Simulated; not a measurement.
# O, a composed functional: a self-consistent calculation at fixed positions

Program: an electronic-structure code (development build), plane waves with its own PAW datasets. The system is an isolated atom, molecule or cluster in a periodic box.

## Input

Lengths are in Å, energies in eV and positions fractional. Keys for the starting density, mixing and convergence are left out.

```yaml
crystal:
  lattice:
    - [11.837037, 0.0, 0.0]
    - [0.0, 9.028194, 0.0]
    - [0.0, 0.0, 9.372651]
  atoms:
    - { symbol: O, position: [0.361433, 0.25159, 0.687759] }
kpoints:
  mp_grid: { grid: [1, 1, 1], shift: [0.0, 0.0, 0.0] }
magnetization:
  spin_polarized: false
scf:
  occupations: { method: fermi_dirac }
  lower_state_search: "off"
hamiltonian:
  pseudopotentials: { kind: paw }
  xc: { exchange: r2scan, correlation: pbesol }
basis:
  ecutwfc: 500
```

## Result

- Free energy: -561.6391 eV per cell, -561.6391 eV per atom (its zero depends on the PAW datasets)
- Energy extrapolated to zero smearing: -561.4482 eV per cell
- Valence electrons: 6
- k-points at the start of the run: 1
- Spin: not polarised

Electrons near each atom are the smooth valence density's integral over a sphere (radii in Å: O 0.95). The spheres may overlap, only waves up to 11 Å⁻¹ are summed, and the values aren't ionic charges.

| Atom | Electrons |
|---|---|
| O 1 | 5.03 |

Long-wave Fourier components of the smooth valence density, as its integral over the cell times exp(-iG·r), in electrons:

| h k l | d, Å | Re | Im |
|---|---|---|---|
| 1 0 0 | 11.837 | -3.77 | -4.48 |
| 0 0 1 | 9.373 | -2.20 | 5.33 |
| 0 1 0 | 9.028 | -0.06 | -5.75 |
| 1 0 1 | 7.348 | 5.36 | -1.71 |
| 1 0 -1 | 7.348 | -2.60 | 4.99 |
| 1 1 0 | 7.178 | -4.25 | 3.66 |
| 1 -1 0 | 7.178 | 4.33 | -3.57 |
| 0 1 1 | 6.502 | 5.14 | 2.06 |
| 0 1 -1 | 6.502 | -5.09 | 2.16 |
| 2 0 0 | 5.918 | -0.92 | 5.36 |
| 1 1 1 | 5.699 | -1.69 | -5.13 |
| 1 1 -1 | 5.699 | 4.81 | 2.44 |
| 1 -1 1 | 5.699 | 1.59 | 5.16 |
| 1 -1 -1 | 5.699 | -4.77 | -2.54 |

This state isn't known to be the ground state.
